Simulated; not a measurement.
# PbSb4SnRb2, PBE: a self-consistent calculation at fixed positions

Program: an electronic-structure code (development build), plane waves with its own PAW datasets. The cell is a known structure type with other elements put in, then strained and with its atoms displaced. It was generated, and needn't be a real material.

## Input

Lengths are in Å, energies in eV and positions fractional. Keys for the starting density, mixing and convergence are left out.

```yaml
crystal:
  lattice:
    - [-4.281629, 4.260762, 3.760127]
    - [4.330813, -4.015081, 3.52587]
    - [4.302691, 4.036143, -3.467234]
  atoms:
    - { symbol: Pb, position: [0.980578, 0.974453, 0.98814] }
    - { symbol: Sb, position: [0.39764, 0.39956, 0.342001] }
    - { symbol: Sb, position: [0.604329, 0.953444, 0.004336] }
    - { symbol: Sb, position: [0.091285, 0.096121, 0.660964] }
    - { symbol: Sb, position: [0.90303, 0.560345, 0.992876] }
    - { symbol: Sn, position: [0.498722, 0.510323, 0.99592] }
    - { symbol: Rb, position: [0.989077, 0.502081, 0.486461] }
    - { symbol: Rb, position: [0.497082, 0.997689, 0.483281] }
kpoints:
  mp_grid: { grid: [3, 3, 3], shift: [0.0, 0.0, 0.5] }
magnetization:
  spin_polarized: false
scf:
  occupations: { method: fermi_dirac }
  lower_state_search: "off"
hamiltonian:
  pseudopotentials: { kind: paw }
  xc: pbe
basis:
  ecutwfc: 420
```

## Result

- Free energy: -50402.2819 eV per cell, -6300.2852 eV per atom (its zero depends on the PAW datasets)
- Energy extrapolated to zero smearing: -50402.1995 eV per cell
- Valence electrons: 106
- k-points at the start of the run: 14
- Spin: not polarised

Electrons near each atom are the smooth valence density's integral over a sphere (radii in Å: Pb 1.40, Sb 1.40, Sn 1.40, Rb 1.40). The spheres may overlap, only waves up to 11 Å⁻¹ are summed, and the values aren't ionic charges.

| Atom | Electrons |
|---|---|
| Pb 1 | 12.29 |
| Sb 2 | 13.10 |
| Sb 3 | 13.19 |
| Sb 4 | 13.14 |
| Sb 5 | 13.19 |
| Sn 6 | 12.34 |
| Rb 7 | 7.50 |
| Rb 8 | 7.50 |

Long-wave Fourier components of the smooth valence density, as its integral over the cell times exp(-iG·r), in electrons:

| h k l | d, Å | Re | Im |
|---|---|---|---|
| 0 0 1 | 5.989 | 21.2 | 0.17 |
| 1 -1 0 | 5.964 | 20.4 | 0.06 |
| 1 0 0 | 5.662 | 0.48 | 2.14 |
| 0 1 0 | 5.599 | 0.16 | -3.57 |
| 1 0 -1 | 5.526 | 0.56 | 4.74 |
| 0 1 -1 | 5.287 | 0.38 | 1.63 |
| 1 -1 -1 | 4.316 | 6.63 | -1.76 |
| 1 -1 1 | 4.141 | 7.26 | 2.42 |
| 1 1 -1 | 3.636 | -11.6 | 0.88 |
| 0 1 1 | 3.455 | -0.63 | 27.7 |
| 1 0 1 | 3.422 | -1.01 | 33.0 |
| 2 -1 -1 | 3.411 | -0.27 | -27.0 |
| 2 -1 0 | 3.396 | 0.06 | -31.2 |
| 1 -2 0 | 3.355 | -1.93 | 27.6 |

This state isn't known to be the ground state.
